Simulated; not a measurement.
# Be2Ge6, r2SCAN: a self-consistent calculation at fixed positions

Program: an electronic-structure code (development build), plane waves with its own PAW datasets. The cell is a crystal's, with a point defect. It was generated, and needn't be a real material.

## Input

Lengths are in Å, energies in eV and positions fractional. Keys for the starting density, mixing and convergence are left out.

```yaml
crystal:
  lattice:
    - [2.816654, 4.971274, 0.034472]
    - [-2.753361, 4.934732, 0.047681]
    - [-0.012206, 0.043831, 5.15352]
  atoms:
    - { symbol: Be, position: [0.327666, 0.330249, 0.245021] }
    - { symbol: Ge, position: [0.657863, 0.673019, 0.748264] }
    - { symbol: Ge, position: [0.328115, 0.675211, 0.994334] }
    - { symbol: Ge, position: [0.330178, 0.996024, 0.493099] }
    - { symbol: Be, position: [0.989719, 0.336996, 0.995203] }
    - { symbol: Ge, position: [0.668183, 0.332239, 0.498702] }
    - { symbol: Ge, position: [0.66233, 0.009491, 0.000992] }
    - { symbol: Ge, position: [0.00466, 0.663079, 0.496194] }
kpoints:
  mp_grid: { grid: [4, 4, 4], shift: [0.5, 0.0, 0.5] }
magnetization:
  spin_polarized: false
scf:
  occupations: { method: fermi_dirac, width: 0.0283 }
  lower_state_search: "off"
hamiltonian:
  pseudopotentials: { kind: paw }
  xc: r2scan
basis:
  ecutwfc: 500
```

## Result

- Free energy: -25996.5414 eV per cell, -3249.5677 eV per atom (its zero depends on the PAW datasets)
- Energy extrapolated to zero smearing: -25996.5371 eV per cell
- Valence electrons: 88
- k-points at the start of the run: 32
- Spin: not polarised

Electrons near each atom are the smooth valence density's integral over a sphere (radii in Å: Be 1.31, Ge 1.40). The spheres may overlap, only waves up to 11 Å⁻¹ are summed, and the values aren't ionic charges.

| Atom | Electrons |
|---|---|
| Be 1 | 2.28 |
| Ge 2 | 13.85 |
| Ge 3 | 12.89 |
| Ge 4 | 12.95 |
| Be 5 | 1.42 |
| Ge 6 | 12.85 |
| Ge 7 | 12.87 |
| Ge 8 | 12.87 |

Long-wave Fourier components of the smooth valence density, as its integral over the cell times exp(-iG·r), in electrons:

| h k l | d, Å | Re | Im |
|---|---|---|---|
| 0 0 1 | 5.153 | -10.9 | 10.2 |
| 1 1 0 | 4.952 | -0.26 | -0.35 |
| 1 0 0 | 4.882 | -17.4 | 8.11 |
| 0 1 0 | 4.828 | -0.42 | 18.3 |
| 1 1 1 | 3.601 | 14.7 | 4.79 |
| 1 0 1 | 3.551 | -19.6 | -5.51 |
| 0 1 1 | 3.545 | -4.77 | 2.88 |
| 1 1 -1 | 3.541 | -5.13 | 12.8 |
| 1 0 -1 | 3.537 | -0.36 | 5.47 |
| 0 1 -1 | 3.502 | 15.7 | 12.9 |
| 2 1 0 | 2.856 | -13.6 | 8.36 |
| 1 2 0 | 2.824 | -11.3 | -7.53 |
| 1 -1 0 | 2.785 | -15.4 | -7.38 |
| 0 0 2 | 2.576 | 34.8 | 1.64 |

This state isn't known to be the ground state.
